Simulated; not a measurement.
# ZnFe, a composed functional: a self-consistent calculation at fixed positions

Program: an electronic-structure code (development build), plane waves with its own PAW datasets. The cell is a crystal's, with a point defect. It was generated, and needn't be a real material.

## Input

Lengths are in Å, energies in eV and positions fractional. Keys for the starting density, mixing and convergence are left out.

```yaml
crystal:
  lattice:
    - [0.050431, 2.744129, 2.823646]
    - [2.772985, -0.006439, 2.880515]
    - [2.715389, 2.743403, 0.051157]
  atoms:
    - { symbol: Zn, position: [0.711189, 0.768179, 0.716642] }
    - { symbol: Fe, position: [0.171849, 0.242519, 0.275996], spin: 4.0 }
kpoints:
  mp_grid: { grid: [3, 3, 3], shift: [0, 0, 0] }
magnetization:
  spin_polarized: true
scf:
  occupations: { method: cold, width: 0.0203 }
  lower_state_search: full
hamiltonian:
  pseudopotentials: { kind: paw }
  xc:
    exchange: pbe
    correlation: pbe
    exx: { coeff: 0.121, omega: 0.153 }
basis:
  ecutwfc: 420
```

## Result

The hybrid ran on the mesh above. Its free energy and density were then corrected to a 6×6×6 mesh, by adding the change that a PBE run showed between the two meshes.

- Free energy: -7797.0070 eV per cell, -3898.5035 eV per atom (its zero depends on the PAW datasets)
- Valence electrons: 28
- Spin: collinear
- Total spin moment of the cell: about 3.0 μB

Electrons near each atom are the smooth valence density's integral over a sphere (radii in Å: Zn 1.40, Fe 1.40). The spheres may overlap, only waves up to 11 Å⁻¹ are summed, and the values aren't ionic charges. The spin moments are the program's own, from other spheres that don't overlap.

| Atom | Electrons | Spin moment, μB |
|---|---|---|
| Zn 1 | 11.08 | -0.13 |
| Fe 2 | 14.96 | 2.96 |

Long-wave Fourier components of the smooth valence density, as its integral over the cell times exp(-iG·r), in electrons:

| h k l | d, Å | Re | Im |
|---|---|---|---|
| 0 1 0 | 3.236 | 1.56 | -3.08 |
| 1 1 1 | 3.226 | -1.40 | 2.71 |
| 1 0 0 | 3.150 | 3.42 | -1.86 |
| 0 0 1 | 3.148 | -3.72 | -3.02 |
| 1 1 0 | 2.825 | -17.4 | -6.65 |
| 1 0 1 | 2.747 | -17.3 | -6.95 |
| 0 1 1 | 2.717 | -18.5 | 0.49 |
| 1 2 1 | 1.998 | 13.9 | 4.88 |
| 0 1 -1 | 1.971 | 14.1 | -0.27 |
| 2 1 1 | 1.967 | 10.7 | 9.81 |
| 1 -1 0 | 1.934 | 13.2 | 5.70 |
| 1 1 2 | 1.929 | 13.3 | 4.96 |
| 1 0 -1 | 1.921 | 12.6 | 5.17 |
| 1 2 0 | 1.713 | -3.89 | 0.44 |

This state isn't known to be the ground state.
